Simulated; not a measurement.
# S8Yb4Na4, PBE: a self-consistent calculation at fixed positions

Program: an electronic-structure code (development build), plane waves with its own PAW datasets. The cell is disordered. It was generated, and needn't be a real material.

## Input

Lengths are in Å, energies in eV and positions fractional. Keys for the starting density, mixing and convergence are left out.

```yaml
crystal:
  lattice:
    - [7.649276, -1.704675, -0.029092]
    - [-0.268802, 7.040725, 0.239218]
    - [-1.614856, 0.712076, 7.499586]
  atoms:
    - { symbol: S, position: [0.615594, 0.462222, 0.834785] }
    - { symbol: S, position: [0.653126, 0.268154, 0.297632] }
    - { symbol: S, position: [0.703833, 0.241832, 0.621313] }
    - { symbol: S, position: [0.011169, 0.724343, 0.359124] }
    - { symbol: S, position: [0.259671, 0.698917, 0.609381] }
    - { symbol: S, position: [0.299975, 0.244703, 0.052222] }
    - { symbol: S, position: [0.844433, 0.588949, 0.652135] }
    - { symbol: S, position: [0.669395, 0.917821, 0.778682] }
    - { symbol: Yb, position: [0.46864, 0.505889, 0.445604] }
    - { symbol: Yb, position: [0.929053, 0.236061, 0.10793] }
    - { symbol: Yb, position: [0.41837, 0.675924, 0.996678] }
    - { symbol: Yb, position: [0.038325, 0.866305, 0.92751] }
    - { symbol: Na, position: [0.839161, 0.970114, 0.484396] }
    - { symbol: Na, position: [0.363263, 0.087482, 0.701793] }
    - { symbol: Na, position: [0.076701, 0.327359, 0.724527] }
    - { symbol: Na, position: [0.362388, 0.93885, 0.311776] }
kpoints:
  mp_grid: { grid: [3, 3, 3], shift: [0.0, 0.0, 0.0] }
magnetization:
  spin_polarized: false
scf:
  occupations: { method: fermi_dirac }
  lower_state_search: "off"
hamiltonian:
  pseudopotentials: { kind: paw }
  xc: pbe
basis:
  ecutwfc: 420
```

## Result

- Free energy: -68349.9226 eV per cell, -4271.8702 eV per atom (its zero depends on the PAW datasets)
- Energy extrapolated to zero smearing: -68349.6972 eV per cell
- Valence electrons: 180
- k-points at the start of the run: 14
- Spin: not polarised

Electrons near each atom are the smooth valence density's integral over a sphere (radii in Å: S 1.32, Yb 1.40, Na 1.40). The spheres may overlap, only waves up to 11 Å⁻¹ are summed, and the values aren't ionic charges.

| Atom | Electrons |
|---|---|
| S 1 | 5.18 |
| S 2 | 5.22 |
| S 3 | 5.27 |
| S 4 | 5.10 |
| S 5 | 5.25 |
| S 6 | 5.22 |
| S 7 | 5.24 |
| S 8 | 5.23 |
| Yb 9 | 21.98 |
| Yb 10 | 21.92 |
| Yb 11 | 21.98 |
| Yb 12 | 21.98 |
| Na 13 | 8.35 |
| Na 14 | 8.34 |
| Na 15 | 8.37 |
| Na 16 | 8.35 |

Long-wave Fourier components of the smooth valence density, as its integral over the cell times exp(-iG·r), in electrons:

| h k l | d, Å | Re | Im |
|---|---|---|---|
| 0 0 1 | 7.477 | 15.9 | 6.74 |
| 1 0 0 | 7.421 | -3.42 | -9.25 |
| 0 1 0 | 6.796 | -3.68 | 6.59 |
| 1 0 -1 | 5.899 | 23.3 | -15.9 |
| 1 -1 0 | 5.717 | 12.4 | 16.4 |
| 0 1 1 | 5.242 | 3.09 | 11.6 |
| 1 -1 -1 | 5.128 | -18.2 | 8.64 |
| 0 1 -1 | 4.840 | 25.0 | 3.52 |
| 1 0 1 | 4.803 | 28.4 | -5.09 |
| 1 1 0 | 4.517 | 52.6 | -12.0 |
| 1 -1 1 | 4.119 | 6.49 | 19.0 |
| 1 1 -1 | 3.992 | 23.1 | -6.55 |
| 1 1 1 | 3.751 | 5.24 | -37.5 |
| 0 0 2 | 3.739 | 30.5 | 6.38 |

This state isn't known to be the ground state.
